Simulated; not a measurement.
# Tl2Tm2, PBE: a self-consistent calculation at fixed positions

Program: an electronic-structure code (development build), plane waves with its own PAW datasets. The cell matches entry 2310451 of the Crystallography Open Database, at 0.994 times its volume per atom.

## Input

Lengths are in Å, energies in eV and positions fractional. Keys for the starting density, mixing and convergence are left out.

```yaml
crystal:
  lattice:
    - [3.66275241, 0.0, 3.66275241]
    - [0.0, 3.66275241, 0.0]
    - [3.66275241, 0.0, -3.66275241]
  atoms:
    - { symbol: Tl, position: [0.0, 0.0, 0.0] }
    - { symbol: Tl, position: [0.5, 0.0, 0.5] }
    - { symbol: Tm, position: [0.0, 0.5, 0.5], spin: 2.0 }
    - { symbol: Tm, position: [0.5, 0.5, 0.0], spin: -2.0 }
kpoints:
  mp_grid: { grid: [4, 5, 4], shift: [0.5, 0.0, 0.5] }
magnetization:
  spin_polarized: true
scf:
  occupations: { method: fermi_dirac, width: 0.0125 }
hamiltonian:
  pseudopotentials: { kind: paw }
  xc: pbe
basis:
  ecutwfc: 420
```

## Result

- Free energy: -48712.6693 eV per cell, -12178.1673 eV per atom (its zero depends on the PAW datasets)
- Energy extrapolated to zero smearing: -48712.6660 eV per cell
- Valence electrons: 72
- k-points at the start of the run: 40 (the crystal's symmetry wasn't imposed)
- Spin: collinear
- Total spin moment of the cell: about 0.0 μB

Electrons near each atom are the smooth valence density's integral over a sphere (radii in Å: Tl 1.40, Tm 1.40). The spheres may overlap, only waves up to 11 Å⁻¹ are summed, and the values aren't ionic charges. The spin moments are the program's own, from other spheres that don't overlap.

| Atom | Electrons | Spin moment, μB |
|---|---|---|
| Tl 1 | 11.45 | 0.00 |
| Tl 2 | 11.45 | 0.00 |
| Tm 3 | 20.95 | 1.26 |
| Tm 4 | 20.95 | -1.26 |

Long-wave Fourier components of the smooth valence density, as its integral over the cell times exp(-iG·r), in electrons:

| h k l | d, Å | Re | Im |
|---|---|---|---|
| 0 1 0 | 3.663 | -18.1 | 0.00 |
| 1 0 1 | 3.663 | -18.1 | 0.00 |
| 1 0 -1 | 3.663 | -18.1 | 0.00 |
| 0 0 2 | 2.590 | 40.2 | 0.00 |
| 1 1 1 | 2.590 | 40.2 | 0.00 |
| 1 1 -1 | 2.590 | 40.2 | 0.00 |
| 1 -1 1 | 2.590 | 40.2 | 0.00 |
| 1 -1 -1 | 2.590 | 40.2 | 0.00 |
| 2 0 0 | 2.590 | 40.2 | 0.00 |
| 0 1 2 | 2.115 | -16.4 | 0.00 |
| 0 1 -2 | 2.115 | -16.4 | 0.00 |
| 2 1 0 | 2.115 | -16.4 | 0.00 |
| 2 -1 0 | 2.115 | -16.4 | 0.00 |
| 0 2 0 | 1.831 | 27.5 | 0.00 |

A later search on this cell and these settings reached a state 1.6 meV per atom lower, so the state above isn't the ground state. An open f shell has many self-consistent states, and a run often ends in a higher one.
